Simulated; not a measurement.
# Yb8As6, PBE: a self-consistent calculation at fixed positions

Program: an electronic-structure code (development build), plane waves with its own PAW datasets. The cell is strained, with displaced atoms. It was generated, and needn't be a real material.

## Input

Lengths are in Å, energies in eV and positions fractional. Keys for the starting density, mixing and convergence are left out.

```yaml
crystal:
  lattice:
    - [6.387256, 3.485797, 2.580947]
    - [-6.479504, 3.646244, 2.57998]
    - [0.092827, -7.120531, 2.563834]
  atoms:
    - { symbol: Yb, position: [0.420086, 0.373672, 0.382115] }
    - { symbol: Yb, position: [0.903245, 0.928776, 0.912431] }
    - { symbol: Yb, position: [0.247806, 0.743398, 0.110743] }
    - { symbol: Yb, position: [0.11952, 0.243636, 0.718576] }
    - { symbol: Yb, position: [0.837308, 0.156778, 0.305967] }
    - { symbol: Yb, position: [0.622445, 0.278572, 0.773611] }
    - { symbol: Yb, position: [0.312495, 0.779024, 0.657124] }
    - { symbol: Yb, position: [0.774152, 0.599472, 0.274746] }
    - { symbol: As, position: [0.114207, 0.998417, 0.338441] }
    - { symbol: As, position: [0.34762, 0.085432, 0.998277] }
    - { symbol: As, position: [0.996407, 0.328012, 0.083071] }
    - { symbol: As, position: [0.866035, 0.477256, 0.604811] }
    - { symbol: As, position: [0.454124, 0.591823, 0.8174] }
    - { symbol: As, position: [0.650072, 0.839264, 0.460725] }
kpoints:
  mp_grid: { grid: [3, 3, 3], shift: [0.0, 0.0, 0.5] }
magnetization:
  spin_polarized: false
scf:
  occupations: { method: fermi_dirac }
  lower_state_search: "off"
hamiltonian:
  pseudopotentials: { kind: paw }
  xc: pbe
basis:
  ecutwfc: 420
```

## Result

- Free energy: -139511.2783 eV per cell, -9965.0913 eV per atom (its zero depends on the PAW datasets)
- Energy extrapolated to zero smearing: -139510.8477 eV per cell
- Valence electrons: 282
- k-points at the start of the run: 14
- Spin: not polarised

Electrons near each atom are the smooth valence density's integral over a sphere (radii in Å: Yb 1.40, As 1.40). The spheres may overlap, only waves up to 11 Å⁻¹ are summed, and the values aren't ionic charges.

| Atom | Electrons |
|---|---|
| Yb 1 | 22.09 |
| Yb 2 | 22.09 |
| Yb 3 | 21.99 |
| Yb 4 | 22.13 |
| Yb 5 | 22.18 |
| Yb 6 | 22.02 |
| Yb 7 | 22.13 |
| Yb 8 | 22.09 |
| As 9 | 14.24 |
| As 10 | 14.19 |
| As 11 | 14.22 |
| As 12 | 14.21 |
| As 13 | 14.26 |
| As 14 | 14.16 |

Long-wave Fourier components of the smooth valence density, as the integral over the cell of the density times exp(-iG·r), in electrons:

| h k l | d, Å | Re | Im |
|---|---|---|---|
| 1 -1 0 | 6.432 | 9.39 | 3.50 |
| 0 1 0 | 6.353 | 0.06 | -13.3 |
| 1 0 0 | 6.307 | 9.70 | -2.03 |
| 0 1 -1 | 6.300 | 10.7 | 6.81 |
| 0 0 1 | 6.251 | -4.83 | 1.03 |
| 1 0 -1 | 6.165 | -2.15 | 0.22 |
| 1 -1 1 | 4.517 | -18.6 | -11.9 |
| 1 -1 -1 | 4.449 | -0.63 | 5.47 |
| 1 1 -1 | 4.400 | 11.1 | 5.61 |
| 1 -2 1 | 3.716 | 22.3 | 5.46 |
| 1 -2 0 | 3.707 | 7.88 | 33.8 |
| 2 -1 0 | 3.680 | 11.8 | 35.4 |
| 0 2 -1 | 3.667 | 24.1 | 9.26 |
| 1 0 1 | 3.648 | 32.0 | -31.1 |

This state isn't known to be the ground state.
